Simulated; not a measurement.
# Pd2Ga4Tm2, LDA: a self-consistent calculation at fixed positions

Program: an electronic-structure code (development build), plane waves with its own PAW datasets. The cell matches entry 1523730 of the Crystallography Open Database, at 0.963 times its volume per atom.

## Input

Lengths are in Å, energies in eV and positions fractional. Keys for the starting density, mixing and convergence are left out.

```yaml
crystal:
  lattice:
    - [2.15014255, 4.927945, 0.0]
    - [2.15014255, -4.927945, 0.0]
    - [0.0, 0.0, -6.49289718]
  atoms:
    - { symbol: Pd, position: [0.8001, 0.1999, 0.75], spin: 1.0 }
    - { symbol: Pd, position: [0.1999, 0.8001, 0.25], spin: 1.0 }
    - { symbol: Ga, position: [0.3695, 0.6305, 0.94] }
    - { symbol: Ga, position: [0.6305, 0.3695, 0.44] }
    - { symbol: Ga, position: [0.6305, 0.3695, 0.06] }
    - { symbol: Ga, position: [0.3695, 0.6305, 0.56] }
    - { symbol: Tm, position: [0.0888, 0.9112, 0.75], spin: -2.0 }
    - { symbol: Tm, position: [0.9112, 0.0888, 0.25], spin: -2.0 }
kpoints:
  mp_grid: { grid: [5, 5, 3], shift: [0.0, 0.0, 0.5] }
magnetization:
  spin_polarized: true
scf:
  occupations: { method: fermi_dirac }
hamiltonian:
  pseudopotentials: { kind: paw }
  xc: lda
basis:
  ecutwfc: 420
```

## Result

- Free energy: -53888.1190 eV per cell, -6736.0149 eV per atom (its zero depends on the PAW datasets)
- Energy extrapolated to zero smearing: -53887.7705 eV per cell
- Valence electrons: 134
- k-points at the start of the run: 18
- Spin: collinear
- Total spin moment of the cell: about -2.8 μB

Electrons near each atom are the smooth valence density's integral over a sphere (radii in Å: Pd 1.40, Ga 1.40, Tm 1.40). The spheres may overlap, only waves up to 11 Å⁻¹ are summed, and the values aren't ionic charges. The spin moments are the program's own, from other spheres that don't overlap.

| Atom | Electrons | Spin moment, μB |
|---|---|---|
| Pd 1 | 17.62 | -0.01 |
| Pd 2 | 17.62 | -0.01 |
| Ga 3 | 12.33 | -0.01 |
| Ga 4 | 12.33 | -0.01 |
| Ga 5 | 12.33 | -0.01 |
| Ga 6 | 12.33 | -0.01 |
| Tm 7 | 20.98 | -1.36 |
| Tm 8 | 20.98 | -1.36 |

Long-wave Fourier components of the smooth valence density, as its integral over the cell times exp(-iG·r), in electrons:

| h k l | d, Å | Re | Im |
|---|---|---|---|
| 1 -1 0 | 4.928 | -10.5 | 0.00 |
| 0 1 0 | 3.941 | 10.9 | 0.00 |
| 1 0 0 | 3.941 | 10.9 | 0.00 |
| 1 -1 1 | 3.925 | 0.85 | 0.00 |
| 1 -1 -1 | 3.925 | -0.85 | 0.00 |
| 0 1 1 | 3.369 | -4.03 | 0.00 |
| 0 1 -1 | 3.369 | 4.03 | 0.00 |
| 1 0 1 | 3.369 | 4.03 | 0.00 |
| 1 0 -1 | 3.369 | -4.03 | 0.00 |
| 0 0 2 | 3.246 | -30.0 | 0.00 |
| 1 -1 2 | 2.711 | 2.52 | 0.00 |
| 1 -1 -2 | 2.711 | 2.52 | 0.00 |
| 1 -2 0 | 2.611 | 6.40 | 0.00 |
| 2 -1 0 | 2.611 | 6.40 | 0.00 |

This state isn't known to be the ground state. An open f shell has many self-consistent states, and a run often ends in a higher one.
